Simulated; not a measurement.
# Mg4Li4N4, r2SCAN: a self-consistent calculation at fixed positions

Program: an electronic-structure code (development build), plane waves with its own PAW datasets. The cell is strained, with displaced atoms. It was generated, and needn't be a real material.

## Input

Lengths are in Å, energies in eV and positions fractional. Keys for the starting density, mixing and convergence are left out.

```yaml
crystal:
  lattice:
    - [7.20414, -0.00388, 0.002076]
    - [-0.001901, 3.531591, -0.002965]
    - [0.001454, -0.004239, 5.059532]
  atoms:
    - { symbol: Mg, position: [0.156673, 0.195028, 0.035693] }
    - { symbol: Mg, position: [0.378513, 0.69434, 0.531387] }
    - { symbol: Mg, position: [0.651254, 0.244047, 0.537713] }
    - { symbol: Mg, position: [0.854068, 0.733211, 0.008924] }
    - { symbol: Li, position: [0.099314, 0.302697, 0.54618] }
    - { symbol: Li, position: [0.411899, 0.773063, 0.006761] }
    - { symbol: Li, position: [0.595377, 0.210794, 0.981298] }
    - { symbol: Li, position: [0.909214, 0.757594, 0.469498] }
    - { symbol: "N", position: [0.385696, 0.272181, 0.296446] }
    - { symbol: "N", position: [0.105437, 0.75975, 0.772932] }
    - { symbol: "N", position: [0.89571, 0.235356, 0.228298] }
    - { symbol: "N", position: [0.628539, 0.766624, 0.709272] }
kpoints:
  mp_grid: { grid: [3, 5, 4], shift: [0.5, 0.0, 0.0] }
magnetization:
  spin_polarized: false
scf:
  occupations: { method: fermi_dirac }
  lower_state_search: "off"
hamiltonian:
  pseudopotentials: { kind: paw }
  xc: r2scan
basis:
  ecutwfc: 500
```

## Result

- Free energy: -10072.8427 eV per cell, -839.4036 eV per atom (its zero depends on the PAW datasets)
- Energy extrapolated to zero smearing: -10072.8427 eV per cell
- Valence electrons: 72
- k-points at the start of the run: 31
- Spin: not polarised

Electrons near each atom are the smooth valence density's integral over a sphere (radii in Å: Mg 1.40, Li 1.40, N 1.02). The spheres may overlap, only waves up to 11 Å⁻¹ are summed, and the values aren't ionic charges.

| Atom | Electrons |
|---|---|
| Mg 1 | 9.48 |
| Mg 2 | 9.73 |
| Mg 3 | 9.74 |
| Mg 4 | 9.51 |
| Li 5 | 3.38 |
| Li 6 | 3.14 |
| Li 7 | 3.22 |
| Li 8 | 3.38 |
| N 9 | 4.87 |
| N 10 | 4.83 |
| N 11 | 4.86 |
| N 12 | 4.98 |

Long-wave Fourier components of the smooth valence density, as the integral over the cell of the density times exp(-iG·r), in electrons:

| h k l | d, Å | Re | Im |
|---|---|---|---|
| 1 0 0 | 7.204 | -0.63 | 1.00 |
| 0 0 1 | 5.059 | -0.95 | 1.70 |
| 1 0 1 | 4.141 | 13.3 | -4.15 |
| 1 0 -1 | 4.139 | 16.6 | 2.32 |
| 2 0 0 | 3.602 | -1.43 | 0.51 |
| 0 1 0 | 3.532 | 0.16 | 0.14 |
| 1 -1 0 | 3.172 | 3.51 | 0.40 |
| 1 1 0 | 3.170 | 0.64 | 0.68 |
| 2 0 1 | 2.935 | 11.6 | -0.46 |
| 2 0 -1 | 2.934 | -16.2 | 0.25 |
| 0 1 -1 | 2.898 | 18.2 | 1.21 |
| 0 1 1 | 2.894 | -8.21 | 0.62 |
| 1 -1 1 | 2.690 | 13.8 | -9.75 |
| 1 1 -1 | 2.688 | -14.3 | -6.18 |

This state isn't known to be the ground state.
